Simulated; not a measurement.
# Hg2SbS4, r2SCANh: a self-consistent calculation at fixed positions

Program: an electronic-structure code (development build), plane waves with its own PAW datasets. The cell is a known structure type with other elements put in, then strained and with its atoms displaced. It was generated, and needn't be a real material.

## Input

Lengths are in Å, energies in eV and positions fractional. Keys for the starting density, mixing and convergence are left out.

```yaml
crystal:
  lattice:
    - [-0.1003, 5.64381, -0.126376]
    - [5.644218, -0.1003, -0.068754]
    - [2.840112, 2.897026, -5.538456]
  atoms:
    - { symbol: Hg, position: [0.230404, 0.737712, 0.507469] }
    - { symbol: Sb, position: [0.742556, 0.233666, 0.476708] }
    - { symbol: S, position: [0.869182, 0.312518, 0.751602] }
    - { symbol: S, position: [0.664154, 0.638902, 0.241605] }
    - { symbol: S, position: [0.330473, 0.914502, 0.798601] }
    - { symbol: S, position: [0.058759, 0.144539, 0.248484] }
    - { symbol: Hg, position: [0.51193, 0.51116, 0.993665] }
kpoints:
  mp_grid: { grid: [2, 2, 2], shift: [0, 0, 0] }
magnetization:
  spin_polarized: false
scf:
  occupations: { method: fermi_dirac }
hamiltonian:
  pseudopotentials: { kind: paw }
  xc: r2scanh
basis:
  ecutwfc: 500
```

## Result

The hybrid ran on the mesh above. Its free energy and density were then corrected to a 4×4×4 mesh, by adding the change that an r2SCAN run showed between the two meshes.

- Free energy: -37774.1641 eV per cell, -5396.3092 eV per atom (its zero depends on the PAW datasets)
- Valence electrons: 79
- k-points at the start of the run: 8
- Spin: not polarised

Electrons near each atom are the smooth valence density's integral over a sphere (radii in Å: Hg 1.40, Sb 1.40, S 1.32). The spheres may overlap, only waves up to 11 Å⁻¹ are summed, and the values aren't ionic charges.

| Atom | Electrons |
|---|---|
| Hg 1 | 18.59 |
| Sb 2 | 13.55 |
| S 3 | 5.31 |
| S 4 | 5.34 |
| S 5 | 5.29 |
| S 6 | 5.64 |
| Hg 7 | 18.56 |

Long-wave Fourier components of the smooth valence density, as its integral over the cell times exp(-iG·r), in electrons:

| h k l | d, Å | Re | Im |
|---|---|---|---|
| 0 0 1 | 5.435 | -10.4 | -0.51 |
| 1 0 1 | 5.101 | -13.6 | 3.69 |
| 0 1 1 | 5.060 | -16.1 | -1.73 |
| 0 1 0 | 4.954 | -14.5 | 3.98 |
| 1 0 0 | 4.912 | -12.2 | -1.83 |
| 1 -1 0 | 4.061 | -10.5 | 0.60 |
| 1 1 1 | 3.916 | -10.1 | -6.48 |
| 1 -1 1 | 3.276 | 37.0 | -9.98 |
| 1 1 2 | 3.256 | 35.1 | 15.5 |
| 1 -1 -1 | 3.231 | 33.4 | 9.00 |
| 1 0 2 | 3.114 | -15.8 | -6.52 |
| 1 1 0 | 3.105 | 35.4 | -8.58 |
| 0 1 2 | 3.085 | -10.4 | 7.42 |
| 0 1 -1 | 3.013 | -10.9 | -3.12 |

This state isn't known to be the ground state.
